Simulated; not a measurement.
# Sr3Ge3O9, revPBE: a self-consistent calculation at fixed positions

Program: an electronic-structure code (development build), plane waves with its own PAW datasets. The cell is a slab in vacuum. It was generated, and needn't be a real material.

## Input

Lengths are in Å, energies in eV and positions fractional. Keys for the starting density, mixing and convergence are left out.

```yaml
crystal:
  lattice:
    - [3.802366, 0.0, 0.0]
    - [0.003515, 3.717726, 0.0]
    - [0.0, 0.0, 19.009613]
  atoms:
    - { symbol: Sr, position: [0.001193, 0.989485, 0.049543] }
    - { symbol: Sr, position: [0.98388, 0.978607, 0.247053] }
    - { symbol: Sr, position: [0.985152, 0.938203, 0.448729] }
    - { symbol: Ge, position: [0.488152, 0.490344, 0.14932] }
    - { symbol: Ge, position: [0.466847, 0.47471, 0.347323] }
    - { symbol: Ge, position: [0.473524, 0.433257, 0.548142] }
    - { symbol: O, position: [0.493315, 0.497346, 0.051238] }
    - { symbol: O, position: [0.48288, 0.478908, 0.248818] }
    - { symbol: O, position: [0.486505, 0.45538, 0.44232] }
    - { symbol: O, position: [0.495703, 0.972161, 0.149508] }
    - { symbol: O, position: [0.480167, 0.966227, 0.351085] }
    - { symbol: O, position: [0.46372, 0.946487, 0.545997] }
    - { symbol: O, position: [0.999119, 0.474441, 0.150774] }
    - { symbol: O, position: [0.997001, 0.45853, 0.347716] }
    - { symbol: O, position: [0.962718, 0.437438, 0.547392] }
kpoints:
  mp_grid: { grid: [5, 5, 1], shift: [0.0, 0.0, 0.0] }
magnetization:
  spin_polarized: false
scf:
  occupations: { method: fermi_dirac }
  lower_state_search: "off"
hamiltonian:
  pseudopotentials: { kind: paw }
  xc: revpbe
basis:
  ecutwfc: 420
```

## Result

- Free energy: -28669.4939 eV per cell, -1911.2996 eV per atom (its zero depends on the PAW datasets)
- Energy extrapolated to zero smearing: -28669.4778 eV per cell
- Valence electrons: 126
- k-points at the start of the run: 13
- Spin: not polarised

Electrons near each atom are the smooth valence density's integral over a sphere (radii in Å: Sr 1.40, Ge 1.40, O 0.95). The spheres may overlap, only waves up to 11 Å⁻¹ are summed, and the values aren't ionic charges.

| Atom | Electrons |
|---|---|
| Sr 1 | 8.07 |
| Sr 2 | 8.17 |
| Sr 3 | 8.17 |
| Ge 4 | 14.74 |
| Ge 5 | 14.92 |
| Ge 6 | 13.95 |
| O 7 | 5.69 |
| O 8 | 5.82 |
| O 9 | 5.81 |
| O 10 | 5.85 |
| O 11 | 5.83 |
| O 12 | 5.75 |
| O 13 | 5.82 |
| O 14 | 5.83 |
| O 15 | 5.72 |

Long-wave Fourier components of the smooth valence density, as its integral over the cell times exp(-iG·r), in electrons:

| h k l | d, Å | Re | Im |
|---|---|---|---|
| 0 0 1 | 19.010 | -24.1 | -60.1 |
| 0 0 2 | 9.505 | 13.6 | -14.3 |
| 0 0 3 | 6.337 | -14.4 | -4.83 |
| 0 0 4 | 4.752 | -8.73 | -20.9 |
| 1 0 0 | 3.802 | -28.8 | -5.42 |
| 0 0 5 | 3.802 | -0.78 | 29.1 |
| 1 0 1 | 3.728 | 6.88 | 15.0 |
| 1 0 -1 | 3.728 | 11.8 | -10.4 |
| 0 1 0 | 3.718 | -28.2 | -5.73 |
| 0 1 1 | 3.649 | 8.28 | 17.7 |
| 0 1 -1 | 3.649 | 8.83 | -8.71 |
| 1 0 2 | 3.530 | -1.00 | 5.20 |
| 1 0 -2 | 3.530 | -2.19 | -5.92 |
| 0 1 2 | 3.462 | -1.87 | 3.13 |

This state isn't known to be the ground state.
